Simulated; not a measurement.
# Eu2Mo2N8, r2SCAN: a self-consistent calculation at fixed positions

Program: an electronic-structure code (development build), plane waves with its own PAW datasets. The cell is a known structure type with other elements put in, at an estimated volume. It was generated, and needn't be a real material.

## Input

Lengths are in Å, energies in eV and positions fractional. Keys for the starting density, mixing and convergence are left out.

```yaml
crystal:
  lattice:
    - [0.0, 5.519506, 0.0]
    - [5.519506, 0.0, 0.0]
    - [2.759753, 2.759753, -6.146208]
  atoms:
    - { symbol: Eu, position: [0.875, 0.625, 0.75] }
    - { symbol: Eu, position: [0.125, 0.375, 0.25] }
    - { symbol: Mo, position: [0.375, 0.125, 0.75] }
    - { symbol: Mo, position: [0.625, 0.875, 0.25] }
    - { symbol: "N", position: [0.21821, 0.34291, 0.58738] }
    - { symbol: "N", position: [0.84291, 0.19441, 0.08738] }
    - { symbol: "N", position: [0.69441, 0.06971, 0.58738] }
    - { symbol: "N", position: [0.56971, 0.71821, 0.08738] }
    - { symbol: "N", position: [0.78179, 0.65709, 0.41262] }
    - { symbol: "N", position: [0.15709, 0.80559, 0.91262] }
    - { symbol: "N", position: [0.30559, 0.93029, 0.41262] }
    - { symbol: "N", position: [0.43029, 0.28179, 0.91262] }
kpoints:
  mp_grid: { grid: [4, 4, 3], shift: [0.0, 0.0, 0.0] }
magnetization:
  spin_polarized: false
scf:
  occupations: { method: tetrahedron }
hamiltonian:
  pseudopotentials: { kind: paw }
  xc: r2scan
basis:
  ecutwfc: 500
```

## Result

- Free energy: -30557.5367 eV per cell, -2546.4614 eV per atom (its zero depends on the PAW datasets)
- Valence electrons: 102
- k-points at the start of the run: 26
- Spin: not polarised

Electrons near each atom are the smooth valence density's integral over a sphere (radii in Å: Eu 1.40, Mo 1.40, N 1.02). The spheres may overlap, only waves up to 11 Å⁻¹ are summed, and the values aren't ionic charges.

| Atom | Electrons |
|---|---|
| Eu 1 | 14.45 |
| Eu 2 | 14.45 |
| Mo 3 | 14.14 |
| Mo 4 | 14.14 |
| N 5 | 4.79 |
| N 6 | 4.79 |
| N 7 | 4.79 |
| N 8 | 4.79 |
| N 9 | 4.79 |
| N 10 | 4.79 |
| N 11 | 4.79 |
| N 12 | 4.79 |

Long-wave Fourier components of the smooth valence density, as its integral over the cell times exp(-iG·r), in electrons:

| h k l | d, Å | Re | Im |
|---|---|---|---|
| 0 1 0 | 5.035 | 1.07 | 0.00 |
| 0 1 1 | 5.035 | 1.07 | 0.00 |
| 1 0 0 | 5.035 | -1.07 | 0.00 |
| 1 0 1 | 5.035 | 1.07 | 0.00 |
| 1 1 0 | 3.295 | -37.8 | 0.00 |
| 1 1 2 | 3.295 | 37.8 | 0.00 |
| 1 -1 1 | 3.295 | 37.8 | 0.00 |
| 1 -1 -1 | 3.295 | -37.8 | 0.00 |
| 0 1 2 | 3.290 | -3.45 | 0.00 |
| 0 1 -1 | 3.290 | -3.45 | 0.00 |
| 1 0 2 | 3.290 | 3.45 | 0.00 |
| 1 0 -1 | 3.290 | -3.45 | 0.00 |
| 0 0 2 | 3.073 | -22.2 | 0.00 |
| 0 2 1 | 2.760 | 17.3 | 0.00 |

This state isn't known to be the ground state.
